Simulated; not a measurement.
# HgPd, PBE: a self-consistent calculation at fixed positions

Program: an electronic-structure code (development build), plane waves with its own PAW datasets. The cell is a known structure type with other elements put in, at an estimated volume. It was generated, and needn't be a real material.

## Input

Lengths are in Å, energies in eV and positions fractional. Keys for the starting density, mixing and convergence are left out.

```yaml
crystal:
  lattice:
    - [3.368955, 0.0, 0.0]
    - [0.0, 3.368955, 0.0]
    - [0.0, 0.0, 3.368955]
  atoms:
    - { symbol: Hg, position: [0.0, 0.0, 0.0] }
    - { symbol: Pd, position: [0.5, 0.5, 0.5] }
kpoints:
  mp_grid: { grid: [5, 5, 5], shift: [0.0, 0.0, 0.0] }
magnetization:
  spin_polarized: false
scf:
  occupations: { method: cold, width: 0.0331 }
  lower_state_search: "off"
hamiltonian:
  pseudopotentials: { kind: paw }
  xc: pbe
basis:
  ecutwfc: 420
```

## Result

- Free energy: -20786.5494 eV per cell, -10393.2747 eV per atom (its zero depends on the PAW datasets)
- Energy extrapolated to zero smearing: -20786.5490 eV per cell
- Valence electrons: 38
- k-points at the start of the run: 10
- Spin: not polarised

Electrons near each atom are the smooth valence density's integral over a sphere (radii in Å: Hg 1.40, Pd 1.40). The spheres may overlap, only waves up to 11 Å⁻¹ are summed, and the values aren't ionic charges.

| Atom | Electrons |
|---|---|
| Hg 1 | 18.56 |
| Pd 2 | 17.13 |

Long-wave Fourier components of the smooth valence density, as the integral over the cell of the density times exp(-iG·r), in electrons:

| h k l | d, Å | Re | Im |
|---|---|---|---|
| 0 0 1 | 3.369 | 0.95 | 0.00 |
| 0 1 0 | 3.369 | 0.95 | 0.00 |
| 1 0 0 | 3.369 | 0.95 | 0.00 |
| 0 1 1 | 2.382 | 19.2 | 0.00 |
| 0 1 -1 | 2.382 | 19.2 | 0.00 |
| 1 0 1 | 2.382 | 19.2 | 0.00 |
| 1 0 -1 | 2.382 | 19.2 | 0.00 |
| 1 1 0 | 2.382 | 19.2 | 0.00 |
| 1 -1 0 | 2.382 | 19.2 | 0.00 |
| 1 1 1 | 1.945 | 0.30 | 0.00 |
| 1 1 -1 | 1.945 | 0.30 | 0.00 |
| 1 -1 1 | 1.945 | 0.30 | 0.00 |
| 1 -1 -1 | 1.945 | 0.30 | 0.00 |
| 0 0 2 | 1.685 | 11.2 | 0.00 |

This state isn't known to be the ground state.
